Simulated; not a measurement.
# CrRb2F6, r2SCAN: a self-consistent calculation at fixed positions

Program: an electronic-structure code (development build), plane waves with its own PAW datasets. The cell is strained, with displaced atoms. It was generated, and needn't be a real material.

## Input

Lengths are in Å, energies in eV and positions fractional. Keys for the starting density, mixing and convergence are left out.

```yaml
crystal:
  lattice:
    - [0.078786, 4.191673, 4.323875]
    - [4.326659, 0.062216, 4.340444]
    - [4.262665, 4.144249, 0.12621]
  atoms:
    - { symbol: Cr, position: [0.998595, 0.995923, 0.992852] }
    - { symbol: Rb, position: [0.241389, 0.255731, 0.249953] }
    - { symbol: Rb, position: [0.757869, 0.735956, 0.752312] }
    - { symbol: F, position: [0.794244, 0.21768, 0.195161] }
    - { symbol: F, position: [0.203922, 0.801583, 0.202471] }
    - { symbol: F, position: [0.207773, 0.789339, 0.796531] }
    - { symbol: F, position: [0.797595, 0.203756, 0.793467] }
    - { symbol: F, position: [0.20007, 0.217513, 0.791061] }
    - { symbol: F, position: [0.792228, 0.800373, 0.207424] }
kpoints:
  mp_grid: { grid: [4, 4, 4], shift: [0.5, 0.0, 0.0] }
magnetization:
  spin_polarized: false
scf:
  occupations: { method: fermi_dirac }
  lower_state_search: "off"
hamiltonian:
  pseudopotentials: { kind: paw }
  xc: r2scan
basis:
  ecutwfc: 500
```

## Result

- Free energy: -14804.6793 eV per cell, -1644.9644 eV per atom (its zero depends on the PAW datasets)
- Energy extrapolated to zero smearing: -14804.4956 eV per cell
- Valence electrons: 74
- k-points at the start of the run: 32
- Spin: not polarised

Electrons near each atom are the smooth valence density's integral over a sphere (radii in Å: Cr 1.40, Rb 1.40, F 0.96). The spheres may overlap, only waves up to 11 Å⁻¹ are summed, and the values aren't ionic charges.

| Atom | Electrons |
|---|---|
| Cr 1 | 17.10 |
| Rb 2 | 7.46 |
| Rb 3 | 7.46 |
| F 4 | 6.77 |
| F 5 | 6.80 |
| F 6 | 6.81 |
| F 7 | 6.84 |
| F 8 | 6.77 |
| F 9 | 6.81 |

Long-wave Fourier components of the smooth valence density, as the integral over the cell of the density times exp(-iG·r), in electrons:

| h k l | d, Å | Re | Im |
|---|---|---|---|
| 1 1 1 | 4.973 | 22.1 | 0.66 |
| 0 1 0 | 4.876 | 20.7 | -0.10 |
| 1 0 0 | 4.854 | 22.9 | 0.13 |
| 0 0 1 | 4.781 | 22.4 | 0.65 |
| 1 1 0 | 4.266 | 13.6 | -0.25 |
| 0 1 1 | 4.253 | 13.5 | -0.20 |
| 1 0 1 | 4.136 | 13.9 | 1.15 |
| 1 2 1 | 3.064 | 9.58 | 2.12 |
| 2 1 1 | 3.009 | 10.0 | 1.06 |
| 1 1 2 | 2.969 | 9.85 | 0.74 |
| 1 0 -1 | 2.963 | 9.78 | -0.33 |
| 1 -1 0 | 2.961 | 9.51 | 0.28 |
| 0 1 -1 | 2.932 | 9.50 | 0.41 |
| 2 2 1 | 2.608 | 5.51 | 1.24 |

This state isn't known to be the ground state. Spin polarisation was switched off, and a magnetic state may lie much lower.
